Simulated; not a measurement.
# PLiS3Zn, PBE: a self-consistent calculation at fixed positions

Program: an electronic-structure code (development build), plane waves with its own PAW datasets. The cell is a crystal's, with a point defect. It was generated, and needn't be a real material.

## Input

Lengths are in Å, energies in eV and positions fractional. Keys for the starting density, mixing and convergence are left out.

```yaml
crystal:
  lattice:
    - [0.014367, 5.863244, 0.002111]
    - [5.77358, 0.014367, -0.075504]
    - [2.952621, 2.937166, -4.669447]
  atoms:
    - { symbol: P, position: [0.746738, 0.252087, 0.500116] }
    - { symbol: Li, position: [0.507399, 0.504854, 0.997326] }
    - { symbol: S, position: [0.412523, 0.914116, 0.735397] }
    - { symbol: S, position: [0.855982, 0.343557, 0.73346] }
    - { symbol: S, position: [0.650112, 0.585538, 0.269743] }
    - { symbol: Zn, position: [0.000423, 0.998531, 0.008964] }
kpoints:
  mp_grid: { grid: [4, 4, 4], shift: [0.0, 0.0, 0.0] }
magnetization:
  spin_polarized: false
scf:
  occupations: { method: fermi_dirac }
  lower_state_search: "off"
hamiltonian:
  pseudopotentials: { kind: paw }
  xc: pbe
basis:
  ecutwfc: 420
```

## Result

- Free energy: -6988.2697 eV per cell, -1164.7116 eV per atom (its zero depends on the PAW datasets)
- Energy extrapolated to zero smearing: -6988.2688 eV per cell
- Valence electrons: 38
- k-points at the start of the run: 36
- Spin: not polarised

Electrons near each atom are the smooth valence density's integral over a sphere (radii in Å: P 1.39, Li 1.40, S 1.32, Zn 1.40). The spheres may overlap, only waves up to 11 Å⁻¹ are summed, and the values aren't ionic charges.

| Atom | Electrons |
|---|---|
| P 1 | 5.07 |
| Li 2 | 2.67 |
| S 3 | 5.42 |
| S 4 | 5.41 |
| S 5 | 5.47 |
| Zn 6 | 11.07 |

Long-wave Fourier components of the smooth valence density, as its integral over the cell times exp(-iG·r), in electrons:

| h k l | d, Å | Re | Im |
|---|---|---|---|
| 0 1 1 | 4.957 | 12.0 | 7.95 |
| 1 0 0 | 4.956 | 4.18 | 8.23 |
| 1 0 1 | 4.952 | 10.7 | -2.80 |
| 0 1 0 | 4.843 | 5.36 | -2.15 |
| 0 0 1 | 4.632 | 7.62 | 3.73 |
| 1 1 1 | 4.123 | 12.2 | -0.42 |
| 1 -1 0 | 4.103 | 4.68 | -1.47 |
| 1 1 2 | 3.107 | 12.1 | 7.03 |
| 1 -1 -1 | 3.100 | 13.5 | 8.18 |
| 1 1 0 | 3.053 | 11.9 | -7.93 |
| 1 -1 1 | 3.043 | 11.0 | -8.29 |
| 2 0 1 | 2.932 | 4.70 | 0.49 |
| 0 2 1 | 2.886 | 4.87 | -1.43 |
| 0 1 2 | 2.752 | 7.05 | -2.94 |

This state isn't known to be the ground state.
